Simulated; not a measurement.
# NS2Cl6Sb, PBE: a self-consistent calculation at fixed positions

Program: an electronic-structure code (development build), plane waves with its own PAW datasets. The cell is strained, with displaced atoms. It was generated, and needn't be a real material.

## Input

Lengths are in Å, energies in eV and positions fractional. Keys for the starting density, mixing and convergence are left out.

```yaml
crystal:
  lattice:
    - [-0.156651, 0.040448, 6.781468]
    - [4.5744, -3.720241, 3.264899]
    - [5.015992, 4.052446, -3.470938]
  atoms:
    - { symbol: "N", position: [0.960821, 0.506028, 0.490026] }
    - { symbol: S, position: [0.182348, 0.291827, 0.68641] }
    - { symbol: S, position: [0.824036, 0.696437, 0.320913] }
    - { symbol: Cl, position: [0.305066, 0.730022, 0.298701] }
    - { symbol: Cl, position: [0.694351, 0.288071, 0.698583] }
    - { symbol: Sb, position: [0.970201, 0.005301, 0.996928] }
    - { symbol: Cl, position: [0.20941, 0.200057, 0.171892] }
    - { symbol: Cl, position: [0.234546, 0.808568, 0.819911] }
    - { symbol: Cl, position: [0.777632, 0.17547, 0.199813] }
    - { symbol: Cl, position: [0.727591, 0.876824, 0.819255] }
kpoints:
  mp_grid: { grid: [4, 3, 3], shift: [0.0, 0.5, 0.0] }
magnetization:
  spin_polarized: false
scf:
  occupations: { method: fermi_dirac }
  lower_state_search: "off"
hamiltonian:
  pseudopotentials: { kind: paw }
  xc: pbe
basis:
  ecutwfc: 420
```

## Result

- Free energy: -15150.3762 eV per cell, -1515.0376 eV per atom (its zero depends on the PAW datasets)
- Energy extrapolated to zero smearing: -15150.3758 eV per cell
- Valence electrons: 74
- k-points at the start of the run: 19
- Spin: not polarised

Electrons near each atom are the smooth valence density's integral over a sphere (radii in Å: N 1.02, S 1.32, Cl 1.28, Sb 1.40). The spheres may overlap, only waves up to 11 Å⁻¹ are summed, and the values aren't ionic charges.

| Atom | Electrons |
|---|---|
| N 1 | 5.37 |
| S 2 | 5.51 |
| S 3 | 6.06 |
| Cl 4 | 6.27 |
| Cl 5 | 6.29 |
| Sb 6 | 13.66 |
| Cl 7 | 6.22 |
| Cl 8 | 6.17 |
| Cl 9 | 6.25 |
| Cl 10 | 6.46 |

Long-wave Fourier components of the smooth valence density, as its integral over the cell times exp(-iG·r), in electrons:

| h k l | d, Å | Re | Im |
|---|---|---|---|
| 0 0 1 | 6.267 | 10.4 | -0.08 |
| 0 1 0 | 5.843 | 13.9 | -1.59 |
| 1 0 -1 | 5.651 | 10.6 | 2.64 |
| 1 1 0 | 5.415 | 11.9 | 0.68 |
| 1 0 0 | 5.151 | 18.0 | 3.04 |
| 1 1 -1 | 5.079 | 19.4 | 2.24 |
| 0 1 1 | 4.782 | 21.3 | 0.76 |
| 0 1 -1 | 3.899 | 18.8 | -2.02 |
| 1 0 -2 | 3.631 | 13.4 | 2.39 |
| 1 1 1 | 3.527 | 10.3 | 2.73 |
| 1 -1 -1 | 3.482 | 12.7 | 5.53 |
| 2 1 -1 | 3.388 | 10.1 | 2.77 |
| 1 2 0 | 3.350 | 11.8 | 4.27 |
| 1 1 -2 | 3.256 | 3.37 | -0.06 |

This state isn't known to be the ground state.
